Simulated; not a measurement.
# SbSn, HSE06 with spin-orbit coupling: a self-consistent calculation at fixed positions

Program: an electronic-structure code (development build), plane waves with its own PAW datasets. The cell is a known structure type with other elements put in, at an estimated volume. It was generated, and needn't be a real material.

## Input

Lengths are in Å, energies in eV and positions fractional. Keys for the starting density, mixing and convergence are left out.

```yaml
crystal:
  lattice:
    - [0.0, 3.035241, 3.035241]
    - [3.035241, 0.0, 3.035241]
    - [3.035241, 3.035241, 0.0]
  atoms:
    - { symbol: Sb, position: [0.0, 0.0, 0.0] }
    - { symbol: Sn, position: [0.5, 0.5, 0.5] }
kpoints:
  mp_grid: { grid: [3, 3, 3], shift: [0, 0, 0] }
magnetization:
  noncollinear: true
  spin_orbit: true
scf:
  occupations: { method: fermi_dirac }
hamiltonian:
  pseudopotentials: { kind: paw_fr }
  xc: hse06
basis:
  ecutwfc: 420
```

## Result

The hybrid ran on the mesh above. Its free energy and density were then corrected to a 5×5×5 mesh, by adding the change that a PBE run showed between the two meshes.

- Free energy: -12512.9326 eV per cell, -6256.4663 eV per atom (its zero depends on the PAW datasets)
- Valence electrons: 29
- k-points at the start of the run: 4
- Spin: spinor wavefunctions, with every site's spin moment under 0.01 μB

Electrons near each atom are the smooth valence density's integral over a sphere (radii in Å: Sb 1.40, Sn 1.40). The spheres may overlap, only waves up to 11 Å⁻¹ are summed, and the values aren't ionic charges.

| Atom | Electrons |
|---|---|
| Sb 1 | 13.10 |
| Sn 2 | 12.16 |

Long-wave Fourier components of the smooth valence density, as its integral over the cell times exp(-iG·r), in electrons:

| h k l | d, Å | Re | Im |
|---|---|---|---|
| 0 0 1 | 3.505 | 0.82 | 0.00 |
| 0 1 0 | 3.505 | 0.82 | 0.00 |
| 1 0 0 | 3.505 | 0.82 | 0.00 |
| 1 1 1 | 3.505 | 0.82 | 0.00 |
| 0 1 1 | 3.035 | 17.1 | 0.00 |
| 1 0 1 | 3.035 | 17.1 | 0.00 |
| 1 1 0 | 3.035 | 17.1 | 0.00 |
| 1 2 1 | 2.146 | 12.1 | 0.00 |
| 2 1 1 | 2.146 | 12.1 | 0.00 |
| 0 1 -1 | 2.146 | 12.1 | 0.00 |
| 1 0 -1 | 2.146 | 12.1 | 0.00 |
| 1 1 2 | 2.146 | 12.1 | 0.00 |
| 1 -1 0 | 2.146 | 12.1 | 0.00 |
| 0 1 2 | 1.830 | 0.60 | 0.00 |

This state isn't known to be the ground state.
